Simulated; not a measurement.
# Cu4Ge4Na3, r2SCAN with spin-orbit coupling: a self-consistent calculation at fixed positions

Program: an electronic-structure code (development build), plane waves with its own PAW datasets. The cell is a known structure type with other elements put in, then strained and with its atoms displaced. It was generated, and needn't be a real material.

## Input

Lengths are in Å, energies in eV and positions fractional. Keys for the starting density, mixing and convergence are left out.

```yaml
crystal:
  lattice:
    - [0.012027, 0.004335, 3.950268]
    - [-0.002966, -6.339477, -0.006896]
    - [6.586976, 3.170667, -1.951717]
  atoms:
    - { symbol: Cu, position: [0.339852, 0.146012, 0.649407] }
    - { symbol: Cu, position: [0.709344, 0.836564, 0.353315] }
    - { symbol: Cu, position: [0.294836, 0.510798, 0.648432] }
    - { symbol: Cu, position: [0.659144, 0.486116, 0.347823] }
    - { symbol: Ge, position: [0.510686, 0.823762, 0.008482] }
    - { symbol: Ge, position: [0.539076, 0.174528, 0.026556] }
    - { symbol: Ge, position: [0.19483, 0.736274, 0.415453] }
    - { symbol: Ge, position: [0.771404, 0.302035, 0.581027] }
    - { symbol: Na, position: [0.967766, 0.506683, 0.005864] }
    - { symbol: Na, position: [0.161655, 0.14598, 0.276408] }
    - { symbol: Na, position: [0.884292, 0.864009, 0.72758] }
kpoints:
  mp_grid: { grid: [5, 3, 3], shift: [0.5, 0.5, 0.5] }
magnetization:
  noncollinear: true
  spin_orbit: true
scf:
  occupations: { method: fermi_dirac, width: 0.0485 }
hamiltonian:
  pseudopotentials: { kind: paw_fr }
  xc: r2scan
basis:
  ecutwfc: 500
```

## Result

- Free energy: -48181.8840 eV per cell, -4380.1713 eV per atom (its zero depends on the PAW datasets)
- Energy extrapolated to zero smearing: -48181.8647 eV per cell
- Valence electrons: 159
- k-points at the start of the run: 23
- Spin: spinor wavefunctions, with every site's spin moment under 0.01 μB

Electrons near each atom are the smooth valence density's integral over a sphere (radii in Å: Cu 1.40, Ge 1.40, Na 1.40). The spheres may overlap, only waves up to 11 Å⁻¹ are summed, and the values aren't ionic charges.

| Atom | Electrons |
|---|---|
| Cu 1 | 18.85 |
| Cu 2 | 19.23 |
| Cu 3 | 18.89 |
| Cu 4 | 18.98 |
| Ge 5 | 13.23 |
| Ge 6 | 13.26 |
| Ge 7 | 13.58 |
| Ge 8 | 13.36 |
| Na 9 | 8.52 |
| Na 10 | 8.62 |
| Na 11 | 8.51 |

Long-wave Fourier components of the smooth valence density, as its integral over the cell times exp(-iG·r), in electrons:

| h k l | d, Å | Re | Im |
|---|---|---|---|
| 0 0 1 | 6.591 | -33.3 | -3.39 |
| 0 1 -1 | 5.715 | -4.72 | 0.02 |
| 0 1 0 | 5.711 | -6.88 | 1.43 |
| 1 0 0 | 3.790 | -25.6 | 4.12 |
| 1 0 -1 | 3.778 | -30.7 | 2.29 |
| 0 1 -2 | 3.613 | 35.3 | 1.58 |
| 0 1 1 | 3.610 | 29.8 | -0.50 |
| 1 -1 0 | 3.356 | 2.59 | -8.15 |
| 1 1 -1 | 3.349 | 3.93 | -2.11 |
| 0 0 2 | 3.296 | 5.67 | -4.47 |
| 0 2 -1 | 3.170 | -7.76 | -9.34 |
| 1 -1 1 | 2.998 | -20.7 | -0.62 |
| 1 1 0 | 2.992 | -13.2 | 5.25 |
| 1 -1 -1 | 2.984 | -13.4 | 10.4 |

This state isn't known to be the ground state.
